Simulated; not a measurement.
# AgGa2, r2SCAN: a self-consistent calculation at fixed positions

Program: an electronic-structure code (development build), plane waves with its own PAW datasets. The cell is a known structure type with other elements put in, then strained and with its atoms displaced. It was generated, and needn't be a real material.

## Input

Lengths are in Å, energies in eV and positions fractional. Keys for the starting density, mixing and convergence are left out.

```yaml
crystal:
  lattice:
    - [2.024052, 3.4939, -0.148454]
    - [-2.10906, 3.542979, -0.154051]
    - [0.005358, -0.167188, 4.144257]
  atoms:
    - { symbol: Ag, position: [0.061053, 0.959136, 0.015187] }
    - { symbol: Ga, position: [0.337164, 0.371609, 0.46711] }
    - { symbol: Ga, position: [0.647942, 0.679851, 0.494834] }
kpoints:
  mp_grid: { grid: [5, 5, 4], shift: [0.0, 0.5, 0.5] }
magnetization:
  spin_polarized: false
scf:
  occupations: { method: gaussian, width: 0.0594 }
  lower_state_search: "off"
hamiltonian:
  pseudopotentials: { kind: paw }
  xc: r2scan
basis:
  ecutwfc: 500
```

## Result

- Free energy: -15183.4032 eV per cell, -5061.1344 eV per atom (its zero depends on the PAW datasets)
- Energy extrapolated to zero smearing: -15183.4023 eV per cell
- Valence electrons: 45
- k-points at the start of the run: 50
- Spin: not polarised

Electrons near each atom are the smooth valence density's integral over a sphere (radii in Å: Ag 1.40, Ga 1.40). The spheres may overlap, only waves up to 11 Å⁻¹ are summed, and the values aren't ionic charges.

| Atom | Electrons |
|---|---|
| Ag 1 | 17.91 |
| Ga 2 | 12.28 |
| Ga 3 | 12.28 |

Long-wave Fourier components of the smooth valence density, as its integral over the cell times exp(-iG·r), in electrons:

| h k l | d, Å | Re | Im |
|---|---|---|---|
| 0 0 1 | 4.133 | -5.79 | -3.95 |
| 0 1 0 | 3.598 | 2.58 | 5.43 |
| 1 0 0 | 3.524 | 1.95 | -5.78 |
| 1 1 0 | 3.509 | 6.76 | -0.95 |
| 1 1 -1 | 2.792 | 16.7 | -1.51 |
| 0 1 -1 | 2.775 | 21.8 | 1.07 |
| 1 0 -1 | 2.737 | 22.1 | -4.15 |
| 0 1 1 | 2.657 | 19.7 | 1.51 |
| 1 0 1 | 2.629 | 18.1 | -3.94 |
| 1 1 1 | 2.571 | 18.2 | -2.44 |
| 0 0 2 | 2.067 | 22.4 | 1.68 |
| 1 -1 0 | 2.066 | 20.8 | -2.34 |
| 1 2 0 | 2.057 | 21.7 | -2.58 |
| 2 1 0 | 2.015 | 20.8 | -5.07 |

This state isn't known to be the ground state.
